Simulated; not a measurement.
# CaSi6, a composed functional: a self-consistent calculation at fixed positions

Program: an electronic-structure code (development build), plane waves with its own PAW datasets. The cell is a known structure type with other elements put in, at an estimated volume, with no exact symmetry. It was generated, and needn't be a real material.

## Input

Lengths are in Å, energies in eV and positions fractional. Keys for the starting density, mixing and convergence are left out.

```yaml
crystal:
  lattice:
    - [5.01992349, 0.02076291, 0.03431564]
    - [0.02076291, 4.9520655, 0.05008571]
    - [0.03431564, 0.05008571, 4.98143903]
  atoms:
    - { symbol: Ca, position: [0.511662, 0.499219, 0.484163] }
    - { symbol: Si, position: [0.039066, 0.000424, 0.301159] }
    - { symbol: Si, position: [0.978545, 0.998759, 0.712079] }
    - { symbol: Si, position: [0.332074, 0.987251, 0.991119] }
    - { symbol: Si, position: [0.729612, 0.983167, 0.039575] }
    - { symbol: Si, position: [0.985246, 0.278928, 0.993886] }
    - { symbol: Si, position: [0.018758, 0.72215, 0.03125] }
kpoints:
  mp_grid: { grid: [4, 4, 4], shift: [0.5, 0.0, 0.5] }
magnetization:
  spin_polarized: false
scf:
  occupations: { method: cold, width: 0.134 }
  lower_state_search: "off"
hamiltonian:
  pseudopotentials: { kind: paw }
  xc: { exchange: { rpw86: 0.71, slater: 0.29 }, correlation: lyp }
basis:
  ecutwfc: 420
```

## Result

- Free energy: -5595.5433 eV per cell, -799.3633 eV per atom (its zero depends on the PAW datasets)
- Energy extrapolated to zero smearing: -5595.5437 eV per cell
- Valence electrons: 34
- k-points at the start of the run: 32
- Spin: not polarised

Electrons near each atom are the smooth valence density's integral over a sphere (radii in Å: Ca 1.40, Si 1.40). The spheres may overlap, only waves up to 11 Å⁻¹ are summed, and the values aren't ionic charges.

| Atom | Electrons |
|---|---|
| Ca 1 | 8.34 |
| Si 2 | 5.01 |
| Si 3 | 4.79 |
| Si 4 | 4.57 |
| Si 5 | 5.27 |
| Si 6 | 4.82 |
| Si 7 | 5.05 |

Long-wave Fourier components of the smooth valence density, as its integral over the cell times exp(-iG·r), in electrons:

| h k l | d, Å | Re | Im |
|---|---|---|---|
| 1 0 0 | 5.019 | 1.05 | 0.58 |
| 0 0 1 | 4.980 | 1.27 | -1.63 |
| 0 1 0 | 4.951 | 1.93 | 0.48 |
| 1 0 1 | 3.560 | 7.58 | 0.21 |
| 0 1 1 | 3.547 | 8.58 | 0.70 |
| 1 1 0 | 3.539 | 8.29 | -0.46 |
| 1 0 -1 | 3.512 | 7.73 | -0.66 |
| 1 -1 0 | 3.511 | 7.67 | -0.36 |
| 0 1 -1 | 3.477 | 7.59 | -0.06 |
| 1 1 1 | 2.918 | -6.50 | 0.00 |
| 1 -1 -1 | 2.876 | -6.49 | 1.16 |
| 1 -1 1 | 2.863 | -7.18 | 0.13 |
| 1 1 -1 | 2.853 | -6.52 | 0.95 |
| 2 0 0 | 2.510 | 6.41 | -0.46 |

This state isn't known to be the ground state.
